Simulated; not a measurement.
# Rh4F8Zn2La2Ge2Au2, PBE: a self-consistent calculation at fixed positions

Program: an electronic-structure code (development build), plane waves with its own PAW datasets. The cell is a stack of two films. It was generated, and needn't be a real material.

## Input

Lengths are in Å, energies in eV and positions fractional. Keys for the starting density, mixing and convergence are left out.

```yaml
crystal:
  lattice:
    - [5.644217, 0.025276, 0.012306]
    - [2.84738, 5.695746, 0.016676]
    - [0.024803, 0.021215, 11.470744]
  atoms:
    - { symbol: Rh, position: [0.457406, 0.382618, 0.241479] }
    - { symbol: Rh, position: [0.970984, 0.369876, 0.231748] }
    - { symbol: Rh, position: [0.620828, 0.546671, 0.495552] }
    - { symbol: Rh, position: [0.466774, 0.874494, 0.240943] }
    - { symbol: F, position: [0.134913, 0.056138, 0.103065] }
    - { symbol: F, position: [0.306896, 0.712736, 0.35757] }
    - { symbol: F, position: [0.300097, 0.205868, 0.363518] }
    - { symbol: F, position: [0.776925, 0.231883, 0.369102] }
    - { symbol: F, position: [0.620287, 0.057706, 0.108935] }
    - { symbol: F, position: [0.788633, 0.710135, 0.368007] }
    - { symbol: F, position: [0.136066, 0.536132, 0.106791] }
    - { symbol: F, position: [0.641905, 0.547485, 0.103279] }
    - { symbol: Zn, position: [0.947341, 0.876497, 0.428369] }
    - { symbol: Zn, position: [0.940025, 0.891109, 0.030172] }
    - { symbol: La, position: [0.400628, 0.869245, 0.860945] }
    - { symbol: La, position: [0.717033, 0.267605, 0.690992] }
    - { symbol: Ge, position: [0.085749, 0.46129, 0.877247] }
    - { symbol: Ge, position: [0.420816, 0.835688, 0.611734] }
    - { symbol: Au, position: [0.985077, 0.696076, 0.685493] }
    - { symbol: Au, position: [0.705281, 0.257258, 0.949157] }
kpoints:
  mp_grid: { grid: [4, 3, 2], shift: [0.5, 0.5, 0.0] }
magnetization:
  spin_polarized: false
scf:
  occupations: { method: fermi_dirac }
  lower_state_search: "off"
hamiltonian:
  pseudopotentials: { kind: paw }
  xc: pbe
basis:
  ecutwfc: 420
```

## Result

- Free energy: -86094.9858 eV per cell, -4304.7493 eV per atom (its zero depends on the PAW datasets)
- Energy extrapolated to zero smearing: -86094.5757 eV per cell
- Valence electrons: 236
- k-points at the start of the run: 12
- Spin: not polarised

Electrons near each atom are the smooth valence density's integral over a sphere (radii in Å: Rh 1.40, F 0.96, Zn 1.40, La 1.40, Ge 1.40, Au 1.40). The spheres may overlap, only waves up to 11 Å⁻¹ are summed, and the values aren't ionic charges.

| Atom | Electrons |
|---|---|
| Rh 1 | 15.87 |
| Rh 2 | 15.85 |
| Rh 3 | 16.33 |
| Rh 4 | 15.85 |
| F 5 | 6.66 |
| F 6 | 6.71 |
| F 7 | 6.62 |
| F 8 | 6.68 |
| F 9 | 6.70 |
| F 10 | 6.74 |
| F 11 | 6.65 |
| F 12 | 6.63 |
| Zn 13 | 11.50 |
| Zn 14 | 11.74 |
| La 15 | 8.13 |
| La 16 | 8.21 |
| Ge 17 | 12.64 |
| Ge 18 | 13.16 |
| Au 19 | 17.76 |
| Au 20 | 17.86 |

Long-wave Fourier components of the smooth valence density, as its integral over the cell times exp(-iG·r), in electrons:

| h k l | d, Å | Re | Im |
|---|---|---|---|
| 0 0 1 | 11.471 | 4.14 | -36.4 |
| 0 0 2 | 5.735 | -12.4 | -0.52 |
| 0 1 0 | 5.683 | -17.4 | 11.5 |
| 0 1 1 | 5.100 | -11.1 | -30.6 |
| 0 1 -1 | 5.085 | 22.4 | -31.2 |
| 1 1 0 | 5.073 | 10.9 | -4.49 |
| 1 0 0 | 5.037 | -2.66 | 20.6 |
| 1 1 1 | 4.649 | -12.6 | 17.6 |
| 1 1 -1 | 4.630 | 9.76 | 14.4 |
| 1 0 1 | 4.616 | 10.3 | 15.3 |
| 1 0 -1 | 4.608 | 16.8 | -18.0 |
| 0 1 2 | 4.044 | 27.2 | 0.65 |
| 0 1 -2 | 4.029 | -5.47 | 10.7 |
| 0 0 3 | 3.824 | 14.2 | 10.7 |

This state isn't known to be the ground state.
